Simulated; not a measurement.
# NH3, PBE: a self-consistent calculation at fixed positions

Program: an electronic-structure code (development build), plane waves with its own PAW datasets. The system is an isolated atom, molecule or cluster in a periodic box.

## Input

Lengths are in Å, energies in eV and positions fractional. Keys for the starting density, mixing and convergence are left out.

```yaml
crystal:
  lattice:
    - [9.75755, 0.0, 0.0]
    - [0.0, 9.429465, 0.0]
    - [0.0, 0.0, 9.314996]
  atoms:
    - { symbol: "N", position: [0.49018483, 0.532391133, 0.518396026] }
    - { symbol: H, position: [0.58018213, 0.565575131, 0.474056745] }
    - { symbol: H, position: [0.507912987, 0.434424869, 0.56023664] }
    - { symbol: H, position: [0.41981787, 0.522393709, 0.43976336] }
kpoints:
  mp_grid: { grid: [1, 1, 1], shift: [0.0, 0.0, 0.0] }
magnetization:
  spin_polarized: false
scf:
  occupations: { method: fermi_dirac }
  lower_state_search: "off"
hamiltonian:
  pseudopotentials: { kind: paw }
  xc: pbe
basis:
  ecutwfc: 420
```

## Result

- Free energy: -432.6326 eV per cell, -108.1581 eV per atom (its zero depends on the PAW datasets)
- Energy extrapolated to zero smearing: -432.6326 eV per cell
- Valence electrons: 8
- k-points at the start of the run: 1
- Spin: not polarised

Electrons near each atom are the smooth valence density's integral over a sphere (radii in Å: N 1.02, H 0.66). The spheres may overlap, only waves up to 11 Å⁻¹ are summed, and the values aren't ionic charges.

| Atom | Electrons |
|---|---|
| N 1 | 5.44 |
| H 2 | 0.96 |
| H 3 | 0.96 |
| H 4 | 0.98 |

Long-wave Fourier components of the smooth valence density, as its integral over the cell times exp(-iG·r), in electrons:

| h k l | d, Å | Re | Im |
|---|---|---|---|
| 1 0 0 | 9.758 | -7.47 | -0.30 |
| 0 1 0 | 9.430 | -7.37 | 1.21 |
| 0 0 1 | 9.315 | -7.45 | 0.52 |
| 1 1 0 | 6.781 | 6.91 | -0.81 |
| 1 -1 0 | 6.781 | 6.88 | 1.41 |
| 1 0 1 | 6.738 | 6.95 | -0.27 |
| 1 0 -1 | 6.738 | 6.98 | 0.80 |
| 0 1 1 | 6.627 | 6.88 | -1.61 |
| 0 1 -1 | 6.627 | 6.87 | -0.68 |
| 1 1 1 | 5.482 | -6.42 | 1.28 |
| 1 1 -1 | 5.482 | -6.47 | 0.28 |
| 1 -1 1 | 5.482 | -6.40 | -0.86 |
| 1 -1 -1 | 5.482 | -6.44 | -1.77 |
| 2 0 0 | 4.879 | 6.11 | 0.53 |

This state isn't known to be the ground state.
